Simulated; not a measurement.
# Mn2ZnGa, LDA: a self-consistent calculation at fixed positions

Program: an electronic-structure code (development build), plane waves with its own PAW datasets. The cell is a known structure type with other elements put in, then strained and with its atoms displaced. It was generated, and needn't be a real material.

## Input

Lengths are in Å, energies in eV and positions fractional. Keys for the starting density, mixing and convergence are left out.

```yaml
crystal:
  lattice:
    - [0.027019, 2.992711, 3.021196]
    - [3.026526, 0.007859, 3.040357]
    - [3.039881, 3.025226, -0.005496]
  atoms:
    - { symbol: Mn, position: [0.257206, 0.24536, 0.259275] }
    - { symbol: Mn, position: [0.769884, 0.74473, 0.722106] }
    - { symbol: Zn, position: [0.468471, 0.479247, 0.517608] }
    - { symbol: Ga, position: [0.99258, 0.997558, 0.006006] }
kpoints:
  mp_grid: { grid: [5, 5, 5], shift: [0.0, 0.0, 0.0] }
magnetization:
  spin_polarized: false
scf:
  occupations: { method: fermi_dirac }
  lower_state_search: "off"
hamiltonian:
  pseudopotentials: { kind: paw }
  xc: lda
basis:
  ecutwfc: 420
```

## Result

- Free energy: -14634.1635 eV per cell, -3658.5409 eV per atom (its zero depends on the PAW datasets)
- Energy extrapolated to zero smearing: -14634.0079 eV per cell
- Valence electrons: 55
- k-points at the start of the run: 63
- Spin: not polarised

Electrons near each atom are the smooth valence density's integral over a sphere (radii in Å: Mn 1.40, Zn 1.40, Ga 1.40). The spheres may overlap, only waves up to 11 Å⁻¹ are summed, and the values aren't ionic charges.

| Atom | Electrons |
|---|---|
| Mn 1 | 14.56 |
| Mn 2 | 14.56 |
| Zn 3 | 11.60 |
| Ga 4 | 12.32 |

Long-wave Fourier components of the smooth valence density, as its integral over the cell times exp(-iG·r), in electrons:

| h k l | d, Å | Re | Im |
|---|---|---|---|
| 0 0 1 | 3.506 | -1.93 | 0.48 |
| 1 1 1 | 3.498 | 2.73 | -1.73 |
| 0 1 0 | 3.485 | 0.73 | -1.04 |
| 1 0 0 | 3.456 | 1.77 | -1.41 |
| 1 1 0 | 3.033 | -3.76 | 4.49 |
| 0 1 1 | 3.019 | -3.08 | -1.91 |
| 1 0 1 | 3.005 | -3.26 | 1.39 |
| 1 2 1 | 2.145 | 29.5 | 3.15 |
| 1 1 2 | 2.144 | 29.6 | 1.61 |
| 0 1 -1 | 2.144 | 29.6 | 1.56 |
| 1 0 -1 | 2.135 | 29.1 | 0.40 |
| 2 1 1 | 2.126 | 29.1 | 1.94 |
| 1 -1 0 | 2.116 | 29.5 | -1.15 |
| 1 2 0 | 1.831 | 0.67 | -2.10 |

This state isn't known to be the ground state.
